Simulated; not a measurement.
# SnTl2As2Se6, PBE: a self-consistent calculation at fixed positions

Program: an electronic-structure code (development build), plane waves with its own PAW datasets. The cell is a known structure type with other elements put in, then strained and with its atoms displaced. It was generated, and needn't be a real material.

## Input

Lengths are in Å, energies in eV and positions fractional. Keys for the starting density, mixing and convergence are left out.

```yaml
crystal:
  lattice:
    - [6.926855, 0.051988, -0.059626]
    - [-3.418404, 5.834134, 0.046548]
    - [-0.063946, 0.020724, 7.237058]
  atoms:
    - { symbol: Sn, position: [0.960726, 0.975163, 0.997493] }
    - { symbol: Tl, position: [0.34356, 0.689066, 0.373262] }
    - { symbol: Tl, position: [0.698531, 0.34653, 0.622275] }
    - { symbol: As, position: [0.335157, 0.693475, 0.904753] }
    - { symbol: As, position: [0.642044, 0.289079, 0.080977] }
    - { symbol: Se, position: [0.207155, 0.317301, 0.755436] }
    - { symbol: Se, position: [0.688158, 0.895291, 0.771639] }
    - { symbol: Se, position: [0.137029, 0.744684, 0.725076] }
    - { symbol: Se, position: [0.843368, 0.698525, 0.214475] }
    - { symbol: Se, position: [0.352758, 0.14083, 0.218246] }
    - { symbol: Se, position: [0.838081, 0.189087, 0.202613] }
kpoints:
  mp_grid: { grid: [3, 3, 3], shift: [0.5, 0.0, 0.5] }
magnetization:
  spin_polarized: false
scf:
  occupations: { method: fermi_dirac }
  lower_state_search: "off"
hamiltonian:
  pseudopotentials: { kind: paw }
  xc: pbe
basis:
  ecutwfc: 420
```

## Result

- Free energy: -71436.0650 eV per cell, -6494.1877 eV per atom (its zero depends on the PAW datasets)
- Energy extrapolated to zero smearing: -71436.0514 eV per cell
- Valence electrons: 166
- k-points at the start of the run: 14
- Spin: not polarised

Electrons near each atom are the smooth valence density's integral over a sphere (radii in Å: Sn 1.40, Tl 1.40, As 1.40, Se 1.40). The spheres may overlap, only waves up to 11 Å⁻¹ are summed, and the values aren't ionic charges.

| Atom | Electrons |
|---|---|
| Sn 1 | 12.62 |
| Tl 2 | 11.15 |
| Tl 3 | 11.16 |
| As 4 | 14.51 |
| As 5 | 15.02 |
| Se 6 | 14.97 |
| Se 7 | 15.26 |
| Se 8 | 15.41 |
| Se 9 | 15.21 |
| Se 10 | 15.44 |
| Se 11 | 15.58 |

Long-wave Fourier components of the smooth valence density, as its integral over the cell times exp(-iG·r), in electrons:

| h k l | d, Å | Re | Im |
|---|---|---|---|
| 0 0 1 | 7.236 | 30.4 | 2.03 |
| 1 0 0 | 6.002 | 1.51 | 4.29 |
| 1 -1 0 | 5.923 | -9.69 | 1.31 |
| 0 1 0 | 5.859 | 8.44 | 1.68 |
| 1 0 -1 | 4.648 | -15.9 | 4.60 |
| 1 -1 -1 | 4.624 | 33.1 | 2.54 |
| 1 0 1 | 4.593 | 24.9 | 10.9 |
| 0 1 1 | 4.567 | -4.79 | -10.4 |
| 1 -1 1 | 4.543 | -16.6 | 1.15 |
| 0 1 -1 | 4.541 | 33.2 | 2.35 |
| 0 0 2 | 3.618 | -48.1 | -15.2 |
| 2 -1 0 | 3.463 | 20.8 | 1.23 |
| 1 1 0 | 3.425 | 19.1 | 18.7 |
| 1 -2 0 | 3.380 | 24.2 | 9.71 |

This state isn't known to be the ground state.
